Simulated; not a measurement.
# SbRu, a composed functional: a self-consistent calculation at fixed positions

Program: an electronic-structure code (development build), plane waves with its own PAW datasets. The cell is a known structure type with other elements put in, at an estimated volume. It was generated, and needn't be a real material.

## Input

Lengths are in Å, energies in eV and positions fractional. Keys for the starting density, mixing and convergence are left out.

```yaml
crystal:
  lattice:
    - [3.285365, 0.0, 0.0]
    - [0.0, 3.285365, 0.0]
    - [0.0, 0.0, 3.285365]
  atoms:
    - { symbol: Sb, position: [0.0, 0.0, 0.0] }
    - { symbol: Ru, position: [0.5, 0.5, 0.5] }
kpoints:
  mp_grid: { grid: [6, 6, 6], shift: [0.5, 0.5, 0.5] }
magnetization:
  spin_polarized: false
scf:
  occupations: { method: fermi_dirac }
  lower_state_search: "off"
hamiltonian:
  pseudopotentials: { kind: paw }
  xc: { exchange: { pbe: 0.24, b88: 0.76 }, correlation: lyp }
basis:
  ecutwfc: 420
```

## Result

- Free energy: -12383.9976 eV per cell, -6191.9988 eV per atom (its zero depends on the PAW datasets)
- Energy extrapolated to zero smearing: -12383.9586 eV per cell
- Valence electrons: 31
- k-points at the start of the run: 10
- Spin: not polarised

Electrons near each atom are the smooth valence density's integral over a sphere (radii in Å: Sb 1.40, Ru 1.40). The spheres may overlap, only waves up to 11 Å⁻¹ are summed, and the values aren't ionic charges.

| Atom | Electrons |
|---|---|
| Sb 1 | 13.27 |
| Ru 2 | 15.14 |

Long-wave Fourier components of the smooth valence density, as its integral over the cell times exp(-iG·r), in electrons:

| h k l | d, Å | Re | Im |
|---|---|---|---|
| 0 0 1 | 3.285 | -0.97 | 0.00 |
| 0 1 0 | 3.285 | -0.97 | 0.00 |
| 1 0 0 | 3.285 | -0.97 | 0.00 |
| 0 1 1 | 2.323 | 14.2 | 0.00 |
| 0 1 -1 | 2.323 | 14.2 | 0.00 |
| 1 0 1 | 2.323 | 14.2 | 0.00 |
| 1 0 -1 | 2.323 | 14.2 | 0.00 |
| 1 1 0 | 2.323 | 14.2 | 0.00 |
| 1 -1 0 | 2.323 | 14.2 | 0.00 |
| 1 1 1 | 1.897 | 0.22 | 0.00 |
| 1 1 -1 | 1.897 | 0.22 | 0.00 |
| 1 -1 1 | 1.897 | 0.22 | 0.00 |
| 1 -1 -1 | 1.897 | 0.22 | 0.00 |
| 0 0 2 | 1.643 | 8.38 | 0.00 |

This state isn't known to be the ground state.
